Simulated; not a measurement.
# Pb2Sb2Cu2, PBEsol: a self-consistent calculation at fixed positions

Program: an electronic-structure code (development build), plane waves with its own PAW datasets. The cell is a known structure type with other elements put in, then strained and with its atoms displaced. It was generated, and needn't be a real material.

## Input

Lengths are in Å, energies in eV and positions fractional. Keys for the starting density, mixing and convergence are left out.

```yaml
crystal:
  lattice:
    - [4.657832, -0.009269, 0.005881]
    - [-2.336943, 4.069721, -0.019369]
    - [0.010764, -0.034718, 8.502259]
  atoms:
    - { symbol: Pb, position: [0.986085, 0.99638, 0.010097] }
    - { symbol: Pb, position: [0.000444, 0.02085, 0.497121] }
    - { symbol: Sb, position: [0.332198, 0.678962, 0.747375] }
    - { symbol: Sb, position: [0.672993, 0.320952, 0.248924] }
    - { symbol: Cu, position: [0.330298, 0.702361, 0.258875] }
    - { symbol: Cu, position: [0.640973, 0.332731, 0.738628] }
kpoints:
  mp_grid: { grid: [5, 5, 2], shift: [0.0, 0.5, 0.0] }
magnetization:
  spin_polarized: false
scf:
  occupations: { method: cold, width: 0.0226 }
  lower_state_search: "off"
hamiltonian:
  pseudopotentials: { kind: paw }
  xc: pbesol
basis:
  ecutwfc: 420
```

## Result

- Free energy: -49502.5259 eV per cell, -8250.4210 eV per atom (its zero depends on the PAW datasets)
- Energy extrapolated to zero smearing: -49502.5260 eV per cell
- Valence electrons: 96
- k-points at the start of the run: 26
- Spin: not polarised

Electrons near each atom are the smooth valence density's integral over a sphere (radii in Å: Pb 1.40, Sb 1.40, Cu 1.40). The spheres may overlap, only waves up to 11 Å⁻¹ are summed, and the values aren't ionic charges.

| Atom | Electrons |
|---|---|
| Pb 1 | 11.83 |
| Pb 2 | 11.82 |
| Sb 3 | 13.08 |
| Sb 4 | 13.11 |
| Cu 5 | 18.34 |
| Cu 6 | 18.30 |

Long-wave Fourier components of the smooth valence density, as its integral over the cell times exp(-iG·r), in electrons:

| h k l | d, Å | Re | Im |
|---|---|---|---|
| 0 0 1 | 8.502 | -2.48 | -1.04 |
| 0 0 2 | 4.251 | -35.4 | -1.92 |
| 0 1 0 | 4.065 | -3.26 | 0.39 |
| 1 -1 0 | 4.048 | -10.9 | -1.44 |
| 1 0 0 | 4.035 | -9.57 | -0.66 |
| 0 1 -1 | 3.679 | -9.18 | 5.19 |
| 1 -1 1 | 3.664 | 10.4 | 4.52 |
| 0 1 1 | 3.656 | 11.0 | -2.61 |
| 1 0 -1 | 3.648 | 8.96 | 4.25 |
| 1 -1 -1 | 3.646 | -8.26 | -5.19 |
| 1 0 1 | 3.642 | -6.71 | -2.45 |
| 0 1 -2 | 2.950 | 36.4 | -2.14 |
| 1 -1 2 | 2.941 | 36.7 | 3.45 |
| 1 0 -2 | 2.929 | 35.7 | 1.88 |

This state isn't known to be the ground state.
